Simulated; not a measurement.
# KBNi3, a composed functional: a self-consistent calculation at fixed positions

Program: an electronic-structure code (development build), plane waves with its own PAW datasets. The cell is a known structure type with other elements put in, then strained and with its atoms displaced. It was generated, and needn't be a real material.

## Input

Lengths are in Å, energies in eV and positions fractional. Keys for the starting density, mixing and convergence are left out.

```yaml
crystal:
  lattice:
    - [4.224529, 0.007083, -0.013872]
    - [0.007083, 4.257334, -0.02407]
    - [-0.013872, -0.02407, 4.22931]
  atoms:
    - { symbol: K, position: [0.004154, 0.991743, 0.996668] }
    - { symbol: B, position: [0.494586, 0.49893, 0.503496] }
    - { symbol: Ni, position: [0.003118, 0.486814, 0.499697] }
    - { symbol: Ni, position: [0.507347, 0.99017, 0.484998] }
    - { symbol: Ni, position: [0.498297, 0.520209, 0.010338] }
kpoints:
  mp_grid: { grid: [3, 3, 3], shift: [0, 0, 0] }
magnetization:
  spin_polarized: false
scf:
  occupations: { method: fermi_dirac, width: 0.0105 }
hamiltonian:
  pseudopotentials: { kind: paw }
  xc:
    exchange: pbe
    correlation: pbe
    exx: { coeff: 0.303, omega: 0.148 }
basis:
  ecutwfc: 420
```

## Result

The hybrid ran on the mesh above. Its free energy and density were then corrected to a 4×4×4 mesh, by adding the change that a PBE run showed between the two meshes.

- Free energy: -19204.0147 eV per cell, -3840.8029 eV per atom (its zero depends on the PAW datasets)
- Valence electrons: 66
- k-points at the start of the run: 14
- Spin: not polarised

Electrons near each atom are the smooth valence density's integral over a sphere (radii in Å: K 1.40, B 1.15, Ni 1.38). The spheres may overlap, only waves up to 11 Å⁻¹ are summed, and the values aren't ionic charges.

| Atom | Electrons |
|---|---|
| K 1 | 7.91 |
| B 2 | 2.80 |
| Ni 3 | 17.52 |
| Ni 4 | 17.50 |
| Ni 5 | 17.53 |

Long-wave Fourier components of the smooth valence density, as its integral over the cell times exp(-iG·r), in electrons:

| h k l | d, Å | Re | Im |
|---|---|---|---|
| 0 1 0 | 4.257 | -11.0 | 1.98 |
| 0 0 1 | 4.229 | -11.0 | -2.33 |
| 1 0 0 | 4.224 | -11.0 | 0.00 |
| 0 1 -1 | 3.017 | -7.34 | 2.56 |
| 1 1 0 | 3.004 | -7.37 | -2.48 |
| 1 0 -1 | 2.999 | -7.42 | -2.82 |
| 1 -1 0 | 2.994 | -7.31 | 4.40 |
| 0 1 1 | 2.983 | -6.95 | 1.97 |
| 1 0 1 | 2.979 | -7.30 | 1.65 |
| 1 1 -1 | 2.463 | 40.0 | -0.86 |
| 1 -1 1 | 2.447 | 39.7 | -0.77 |
| 1 -1 -1 | 2.440 | 39.2 | -1.71 |
| 1 1 1 | 2.434 | 39.4 | 0.10 |
| 0 2 0 | 2.129 | 36.5 | 0.77 |

This state isn't known to be the ground state.
